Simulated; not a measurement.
# SeS, PBE: a self-consistent calculation at fixed positions

Program: an electronic-structure code (development build), plane waves with its own PAW datasets. The cell is a known structure type with other elements put in, then strained and with its atoms displaced. It was generated, and needn't be a real material.

## Input

Lengths are in Å, energies in eV and positions fractional. Keys for the starting density, mixing and convergence are left out.

```yaml
crystal:
  lattice:
    - [-0.017461, 2.954778, 2.969678]
    - [2.93289, -0.011153, 2.963371]
    - [2.907119, 2.922699, 0.014618]
  atoms:
    - { symbol: Se, position: [0.960117, 0.98619, 0.018529] }
    - { symbol: S, position: [0.519909, 0.44902, 0.484894] }
kpoints:
  mp_grid: { grid: [5, 5, 5], shift: [0.5, 0.0, 0.0] }
magnetization:
  spin_polarized: false
scf:
  occupations: { method: fermi_dirac, width: 0.0114 }
  lower_state_search: "off"
hamiltonian:
  pseudopotentials: { kind: paw }
  xc: pbe
basis:
  ecutwfc: 420
```

## Result

- Free energy: -6369.8379 eV per cell, -3184.9189 eV per atom (its zero depends on the PAW datasets)
- Energy extrapolated to zero smearing: -6369.8373 eV per cell
- Valence electrons: 22
- k-points at the start of the run: 63
- Spin: not polarised

Electrons near each atom are the smooth valence density's integral over a sphere (radii in Å: Se 1.40, S 1.32). The spheres may overlap, only waves up to 11 Å⁻¹ are summed, and the values aren't ionic charges.

| Atom | Electrons |
|---|---|
| Se 1 | 14.54 |
| S 2 | 4.88 |

Long-wave Fourier components of the smooth valence density, as its integral over the cell times exp(-iG·r), in electrons:

| h k l | d, Å | Re | Im |
|---|---|---|---|
| 1 0 0 | 3.421 | 8.21 | 3.24 |
| 0 1 0 | 3.411 | 8.65 | 0.06 |
| 1 1 1 | 3.394 | 8.37 | 1.67 |
| 0 0 1 | 3.372 | 8.45 | -1.61 |
| 1 1 0 | 2.959 | 12.4 | 3.99 |
| 1 0 1 | 2.944 | 12.9 | 1.35 |
| 0 1 1 | 2.929 | 12.8 | 0.66 |
| 2 1 1 | 2.095 | 8.14 | 3.84 |
| 1 -1 0 | 2.092 | 8.84 | 0.92 |
| 1 2 1 | 2.084 | 8.47 | 2.98 |
| 0 1 -1 | 2.080 | 8.77 | 1.83 |
| 1 0 -1 | 2.079 | 8.40 | 2.69 |
| 1 1 2 | 2.061 | 8.78 | 1.17 |
| 2 1 0 | 1.786 | 5.36 | 3.83 |

This state isn't known to be the ground state.
